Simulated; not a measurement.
# Ba4Mn2Te2O12, PBE: a self-consistent calculation at fixed positions

Program: an electronic-structure code (development build), plane waves with its own PAW datasets. The cell is a slab in vacuum. It was generated, and needn't be a real material.

## Input

Lengths are in Å, energies in eV and positions fractional. Keys for the starting density, mixing and convergence are left out.

```yaml
crystal:
  lattice:
    - [5.846853, 0.0, 0.0]
    - [-3.206887, 4.940224, 0.0]
    - [0.0, 0.0, 20.85163]
  atoms:
    - { symbol: Ba, position: [0.513358, 0.444878, 0.195399] }
    - { symbol: Ba, position: [0.845751, 0.138458, 0.422517] }
    - { symbol: Ba, position: [0.840363, 0.133843, 0.089156] }
    - { symbol: Ba, position: [0.197088, 0.805257, 0.305872] }
    - { symbol: Mn, position: [0.17257, 0.789003, 0.142942] }
    - { symbol: Mn, position: [0.516513, 0.457498, 0.363381] }
    - { symbol: Te, position: [0.550321, 0.435985, 0.032067] }
    - { symbol: Te, position: [0.835628, 0.135842, 0.255882] }
    - { symbol: O, position: [0.382873, 0.187585, 0.076343] }
    - { symbol: O, position: [0.665033, 0.794467, 0.310535] }
    - { symbol: O, position: [0.997579, 0.939394, 0.19751] }
    - { symbol: O, position: [0.330348, 0.631391, 0.425451] }
    - { symbol: O, position: [0.020685, 0.433923, 0.204137] }
    - { symbol: O, position: [0.334649, 0.115717, 0.426113] }
    - { symbol: O, position: [0.378064, 0.620305, 0.077727] }
    - { symbol: O, position: [0.674819, 0.280849, 0.299198] }
    - { symbol: O, position: [0.561225, 0.981644, 0.207537] }
    - { symbol: O, position: [0.838684, 0.63946, 0.43208] }
    - { symbol: O, position: [0.851471, 0.619973, 0.079118] }
    - { symbol: O, position: [0.142875, 0.261737, 0.31011] }
kpoints:
  mp_grid: { grid: [4, 4, 1], shift: [0.5, 0.5, 0.0] }
magnetization:
  spin_polarized: false
scf:
  occupations: { method: fermi_dirac }
  lower_state_search: "off"
hamiltonian:
  pseudopotentials: { kind: paw }
  xc: pbe
basis:
  ecutwfc: 420
```

## Result

- Free energy: -52358.1048 eV per cell, -2617.9052 eV per atom (its zero depends on the PAW datasets)
- Energy extrapolated to zero smearing: -52357.7718 eV per cell
- Valence electrons: 174
- k-points at the start of the run: 8
- Spin: not polarised

Electrons near each atom are the smooth valence density's integral over a sphere (radii in Å: Ba 1.40, Mn 1.40, Te 1.40, O 0.95). The spheres may overlap, only waves up to 11 Å⁻¹ are summed, and the values aren't ionic charges.

| Atom | Electrons |
|---|---|
| Ba 1 | 7.42 |
| Ba 2 | 7.35 |
| Ba 3 | 7.39 |
| Ba 4 | 7.42 |
| Mn 5 | 14.32 |
| Mn 6 | 14.36 |
| Te 7 | 16.05 |
| Te 8 | 16.10 |
| O 9 | 6.15 |
| O 10 | 5.69 |
| O 11 | 5.65 |
| O 12 | 5.38 |
| O 13 | 5.81 |
| O 14 | 5.37 |
| O 15 | 5.61 |
| O 16 | 5.84 |
| O 17 | 5.96 |
| O 18 | 5.35 |
| O 19 | 5.83 |
| O 20 | 5.74 |

Long-wave Fourier components of the smooth valence density, as the integral over the cell of the density times exp(-iG·r), in electrons:

| h k l | d, Å | Re | Im |
|---|---|---|---|
| 0 0 1 | 20.852 | 12.5 | -120 |
| 0 0 2 | 10.426 | -18.4 | -4.18 |
| 0 0 3 | 6.950 | 10.4 | -30.1 |
| 0 0 4 | 5.213 | -8.17 | -8.41 |
| 1 -1 0 | 5.157 | 8.28 | -6.69 |
| 1 -1 1 | 5.006 | 0.97 | -10.3 |
| 1 -1 -1 | 5.006 | -4.32 | -11.9 |
| 0 1 0 | 4.940 | -11.7 | -8.72 |
| 1 0 0 | 4.904 | -12.9 | 8.19 |
| 0 1 1 | 4.807 | -11.1 | 2.04 |
| 0 1 -1 | 4.807 | 0.72 | 3.58 |
| 1 0 1 | 4.774 | 3.81 | -0.96 |
| 1 0 -1 | 4.774 | -8.68 | -3.07 |
| 1 -1 2 | 4.622 | 6.11 | -4.47 |

This state isn't known to be the ground state. Spin polarisation was switched off, and a magnetic state may lie much lower.
